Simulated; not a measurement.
# Pt6Eu2P2, r2SCAN: a self-consistent calculation at fixed positions

Program: an electronic-structure code (development build), plane waves with its own PAW datasets. The cell is strained, with displaced atoms. It was generated, and needn't be a real material.

## Input

Lengths are in Å, energies in eV and positions fractional. Keys for the starting density, mixing and convergence are left out.

```yaml
crystal:
  lattice:
    - [5.780592, -0.002227, -0.001363]
    - [-0.002227, 5.837019, 0.003667]
    - [-0.001286, 0.00346, 5.503775]
  atoms:
    - { symbol: Pt, position: [0.997842, 0.509796, 0.146025] }
    - { symbol: Pt, position: [0.519932, 0.991836, 0.849103] }
    - { symbol: Pt, position: [0.235066, 0.260902, 0.500762] }
    - { symbol: Pt, position: [0.246385, 0.736311, 0.508386] }
    - { symbol: Pt, position: [0.748473, 0.757752, 0.502994] }
    - { symbol: Pt, position: [0.754313, 0.247127, 0.485393] }
    - { symbol: Eu, position: [0.003604, 0.984439, 0.005103] }
    - { symbol: Eu, position: [0.496486, 0.489469, 0.992538] }
    - { symbol: P, position: [0.008932, 0.52375, 0.71237] }
    - { symbol: P, position: [0.505782, 0.976312, 0.279162] }
kpoints:
  mp_grid: { grid: [3, 3, 3], shift: [0.0, 0.0, 0.5] }
magnetization:
  spin_polarized: false
scf:
  occupations: { method: fermi_dirac, width: 0.0104 }
  lower_state_search: standard
hamiltonian:
  pseudopotentials: { kind: paw }
  xc: r2scan
basis:
  ecutwfc: 500
```

## Result

- Free energy: -94294.3121 eV per cell, -9429.4312 eV per atom (its zero depends on the PAW datasets)
- Energy extrapolated to zero smearing: -94294.3112 eV per cell
- Valence electrons: 152
- k-points at the start of the run: 14
- Spin: not polarised

Electrons near each atom are the smooth valence density's integral over a sphere (radii in Å: Pt 1.40, Eu 1.40, P 1.39). The spheres may overlap, only waves up to 11 Å⁻¹ are summed, and the values aren't ionic charges.

| Atom | Electrons |
|---|---|
| Pt 1 | 17.18 |
| Pt 2 | 17.17 |
| Pt 3 | 17.06 |
| Pt 4 | 17.27 |
| Pt 5 | 17.24 |
| Pt 6 | 17.05 |
| Eu 7 | 14.67 |
| Eu 8 | 14.66 |
| P 9 | 5.49 |
| P 10 | 5.17 |

Long-wave Fourier components of the smooth valence density, as its integral over the cell times exp(-iG·r), in electrons:

| h k l | d, Å | Re | Im |
|---|---|---|---|
| 0 1 0 | 5.837 | -1.39 | 3.29 |
| 1 0 0 | 5.781 | 2.21 | 1.53 |
| 0 0 1 | 5.504 | -16.8 | 0.21 |
| 1 -1 0 | 4.109 | -8.81 | 4.13 |
| 1 1 0 | 4.106 | -8.86 | 5.48 |
| 0 1 1 | 4.007 | -0.98 | 16.3 |
| 0 1 -1 | 4.002 | 2.94 | -14.0 |
| 1 0 -1 | 3.987 | -2.35 | 17.6 |
| 1 0 1 | 3.985 | -0.74 | -16.4 |
| 1 -1 -1 | 3.295 | 9.20 | -5.74 |
| 1 1 1 | 3.292 | 6.26 | 0.42 |
| 1 -1 1 | 3.291 | 5.49 | -4.13 |
| 1 1 -1 | 3.290 | 8.31 | 1.90 |
| 0 2 0 | 2.918 | 0.45 | 3.10 |

This state isn't known to be the ground state.
